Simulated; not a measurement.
# Ru2Tl2S2, PBEsol +U: a self-consistent calculation at fixed positions

Program: an electronic-structure code (development build), plane waves with its own PAW datasets. The cell is a known structure type with other elements put in, then strained and with its atoms displaced. It was generated, and needn't be a real material.

## Input

Lengths are in Å, energies in eV and positions fractional. Keys for the starting density, mixing and convergence are left out.

```yaml
crystal:
  lattice:
    - [4.812399, -0.105806, -0.100801]
    - [-0.127063, 5.901077, 0.009031]
    - [-0.074634, 0.005568, 3.483739]
  atoms:
    - { symbol: Ru, position: [0.258816, 0.011078, 0.986854] }
    - { symbol: Ru, position: [0.728344, 0.507515, 0.435791] }
    - { symbol: Tl, position: [0.050411, 0.400488, 0.989428] }
    - { symbol: Tl, position: [0.930081, 0.846793, 0.485701] }
    - { symbol: S, position: [0.46163, 0.613059, 0.976919] }
    - { symbol: S, position: [0.520538, 0.131991, 0.564604] }
kpoints:
  mp_grid: { grid: [4, 3, 5], shift: [0.0, 0.5, 0.5] }
magnetization:
  spin_polarized: true
scf:
  occupations: { method: methfessel_paxton, width: 0.1754 }
hamiltonian:
  pseudopotentials: { kind: paw }
  xc: pbesol
  hubbard:
    projectors: all-electron-ortho-atomic
    sites: [{ species: Ru, l: d, u_eff: 1.29 }]
    double_counting: amf
basis:
  ecutwfc: 420
```

## Result

- Free energy: -35988.9386 eV per cell, -5998.1564 eV per atom (its zero depends on the PAW datasets)
- Energy extrapolated to zero smearing: -35988.9391 eV per cell
- Valence electrons: 70
- k-points at the start of the run: 31
- Spin: collinear, with every site's spin moment under 0.01 μB

Electrons near each atom are the smooth valence density's integral over a sphere (radii in Å: Ru 1.40, Tl 1.40, S 1.32). The spheres may overlap, only waves up to 11 Å⁻¹ are summed, and the values aren't ionic charges.

| Atom | Electrons |
|---|---|
| Ru 1 | 15.71 |
| Ru 2 | 16.18 |
| Tl 3 | 11.90 |
| Tl 4 | 11.94 |
| S 5 | 5.81 |
| S 6 | 5.72 |

Long-wave Fourier components of the smooth valence density, as its integral over the cell times exp(-iG·r), in electrons:

| h k l | d, Å | Re | Im |
|---|---|---|---|
| 0 1 0 | 5.897 | -2.99 | 1.79 |
| 1 0 0 | 4.806 | 7.41 | 0.57 |
| 1 -1 0 | 3.807 | 4.02 | -19.7 |
| 1 1 0 | 3.649 | -5.86 | -15.6 |
| 0 0 1 | 3.481 | 1.07 | -1.86 |
| 0 1 1 | 3.000 | 7.11 | -3.03 |
| 0 1 -1 | 2.996 | 4.06 | -11.8 |
| 0 2 0 | 2.948 | 18.9 | 5.44 |
| 1 0 -1 | 2.878 | -4.03 | -22.5 |
| 1 0 1 | 2.764 | 5.42 | -23.4 |
| 1 -1 -1 | 2.615 | -4.38 | 11.3 |
| 1 -2 0 | 2.563 | -0.66 | -15.2 |
| 1 1 -1 | 2.559 | -2.93 | -9.08 |
| 1 -1 1 | 2.526 | -9.79 | 7.44 |

This state isn't known to be the ground state.
